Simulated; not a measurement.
# As8Pr4Pd4, PBE: a self-consistent calculation at fixed positions

Program: an electronic-structure code (development build), plane waves with its own PAW datasets. The cell is a known structure type with other elements put in, then strained and with its atoms displaced. It was generated, and needn't be a real material.

## Input

Lengths are in Å, energies in eV and positions fractional. Keys for the starting density, mixing and convergence are left out.

```yaml
crystal:
  lattice:
    - [20.889372, -0.157884, -0.506226]
    - [-0.030093, 3.878563, -0.002294]
    - [-0.097966, -0.002329, 3.917977]
  atoms:
    - { symbol: As, position: [0.003628, 0.22499, 0.203903] }
    - { symbol: As, position: [0.496759, 0.757806, 0.711026] }
    - { symbol: As, position: [0.49861, 0.247456, 0.282089] }
    - { symbol: As, position: [0.998961, 0.753754, 0.79152] }
    - { symbol: Pr, position: [0.113336, 0.245278, 0.725246] }
    - { symbol: Pr, position: [0.38194, 0.753011, 0.208175] }
    - { symbol: Pr, position: [0.616387, 0.248562, 0.76793] }
    - { symbol: Pr, position: [0.884777, 0.733417, 0.284614] }
    - { symbol: Pd, position: [0.249565, 0.240453, 0.210516] }
    - { symbol: Pd, position: [0.249031, 0.744308, 0.718851] }
    - { symbol: Pd, position: [0.752364, 0.245829, 0.281222] }
    - { symbol: Pd, position: [0.748335, 0.753202, 0.769475] }
    - { symbol: As, position: [0.336762, 0.256608, 0.715146] }
    - { symbol: As, position: [0.158252, 0.765213, 0.209594] }
    - { symbol: As, position: [0.842434, 0.245563, 0.774155] }
    - { symbol: As, position: [0.663446, 0.785657, 0.276662] }
kpoints:
  mp_grid: { grid: [1, 5, 5], shift: [0.0, 0.5, 0.5] }
magnetization:
  spin_polarized: false
scf:
  occupations: { method: fermi_dirac }
  lower_state_search: "off"
hamiltonian:
  pseudopotentials: { kind: paw }
  xc: pbe
basis:
  ecutwfc: 420
```

## Result

- Free energy: -94490.9975 eV per cell, -5905.6873 eV per atom (its zero depends on the PAW datasets)
- Energy extrapolated to zero smearing: -94490.3074 eV per cell
- Valence electrons: 244
- k-points at the start of the run: 13
- Spin: not polarised

Electrons near each atom are the smooth valence density's integral over a sphere (radii in Å: As 1.40, Pr 1.40, Pd 1.40). The spheres may overlap, only waves up to 11 Å⁻¹ are summed, and the values aren't ionic charges.

| Atom | Electrons |
|---|---|
| As 1 | 14.15 |
| As 2 | 14.08 |
| As 3 | 14.08 |
| As 4 | 14.14 |
| Pr 5 | 10.53 |
| Pr 6 | 10.51 |
| Pr 7 | 10.49 |
| Pr 8 | 10.51 |
| Pd 9 | 17.35 |
| Pd 10 | 17.34 |
| Pd 11 | 17.35 |
| Pd 12 | 17.35 |
| As 13 | 14.26 |
| As 14 | 14.24 |
| As 15 | 14.24 |
| As 16 | 14.28 |

Long-wave Fourier components of the smooth valence density, as its integral over the cell times exp(-iG·r), in electrons:

| h k l | d, Å | Re | Im |
|---|---|---|---|
| 1 0 0 | 20.868 | 1.41 | -0.69 |
| 2 0 0 | 10.434 | -31.0 | 0.35 |
| 3 0 0 | 6.956 | 0.64 | -1.75 |
| 4 0 0 | 5.217 | 43.8 | 0.30 |
| 5 0 0 | 4.174 | -3.68 | -2.86 |
| 0 0 1 | 3.914 | 1.13 | 0.73 |
| 1 0 -1 | 3.882 | 12.0 | -3.32 |
| 0 1 0 | 3.878 | 7.01 | -0.23 |
| 1 -1 0 | 3.824 | 0.62 | 1.60 |
| 1 0 1 | 3.813 | 12.1 | -3.16 |
| 1 1 0 | 3.803 | 0.28 | 1.39 |
| 2 0 -1 | 3.726 | 13.6 | -1.37 |
| 2 -1 0 | 3.654 | -11.7 | -4.12 |
| 2 1 0 | 3.617 | 12.4 | -4.45 |

This state isn't known to be the ground state.
